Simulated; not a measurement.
# Ga3LaPd2, PBE: a self-consistent calculation at fixed positions

Program: an electronic-structure code (development build), plane waves with its own PAW datasets. The cell matches entry 1527127 of the Crystallography Open Database, at 1.023 times its volume per atom.

## Input

Lengths are in Å, energies in eV and positions fractional. Keys for the starting density, mixing and convergence are left out.

```yaml
crystal:
  lattice:
    - [5.485681, 0.0, 0.0]
    - [-2.742841, 4.750741, 0.0]
    - [0.0, 0.0, 4.30866]
  atoms:
    - { symbol: Ga, position: [0.5, 0.0, 0.5] }
    - { symbol: Ga, position: [0.5, 0.5, 0.5] }
    - { symbol: Ga, position: [0.0, 0.5, 0.5] }
    - { symbol: La, position: [0.0, 0.0, 0.0] }
    - { symbol: Pd, position: [0.3333, 0.6667, 0.0] }
    - { symbol: Pd, position: [0.6666, 0.3333, 0.0] }
kpoints:
  mp_grid: { grid: [4, 4, 4], shift: [0.0, 0.0, 0.0] }
magnetization:
  spin_polarized: false
scf:
  occupations: { method: fermi_dirac }
  lower_state_search: "off"
hamiltonian:
  pseudopotentials: { kind: paw }
  xc: pbe
basis:
  ecutwfc: 420
```

## Result

- Free energy: -31549.2597 eV per cell, -5258.2099 eV per atom (its zero depends on the PAW datasets)
- Energy extrapolated to zero smearing: -31549.1785 eV per cell
- Valence electrons: 86
- k-points at the start of the run: 21
- Spin: not polarised

Electrons near each atom are the smooth valence density's integral over a sphere (radii in Å: Ga 1.40, La 1.40, Pd 1.40). The spheres may overlap, only waves up to 11 Å⁻¹ are summed, and the values aren't ionic charges.

| Atom | Electrons |
|---|---|
| Ga 1 | 12.13 |
| Ga 2 | 12.13 |
| Ga 3 | 12.13 |
| La 4 | 8.15 |
| Pd 5 | 17.42 |
| Pd 6 | 17.42 |

Long-wave Fourier components of the smooth valence density, as its integral over the cell times exp(-iG·r), in electrons:

| h k l | d, Å | Re | Im |
|---|---|---|---|
| 0 1 0 | 4.751 | -19.0 | 0.00 |
| 1 0 0 | 4.751 | -19.0 | 0.00 |
| 1 -1 0 | 4.751 | -19.0 | 0.00 |
| 0 0 1 | 4.309 | 3.39 | 0.00 |
| 0 1 1 | 3.192 | 1.56 | 0.00 |
| 0 1 -1 | 3.192 | 1.56 | 0.00 |
| 1 0 1 | 3.192 | 1.55 | 0.00 |
| 1 0 -1 | 3.192 | 1.55 | 0.00 |
| 1 -1 1 | 3.192 | 1.55 | 0.00 |
| 1 -1 -1 | 3.192 | 1.55 | 0.00 |
| 1 -2 0 | 2.743 | 16.2 | 0.01 |
| 1 1 0 | 2.743 | 16.2 | 0.01 |
| 2 -1 0 | 2.743 | 16.2 | 0.01 |
| 0 2 0 | 2.375 | 16.7 | 0.00 |

This state isn't known to be the ground state.
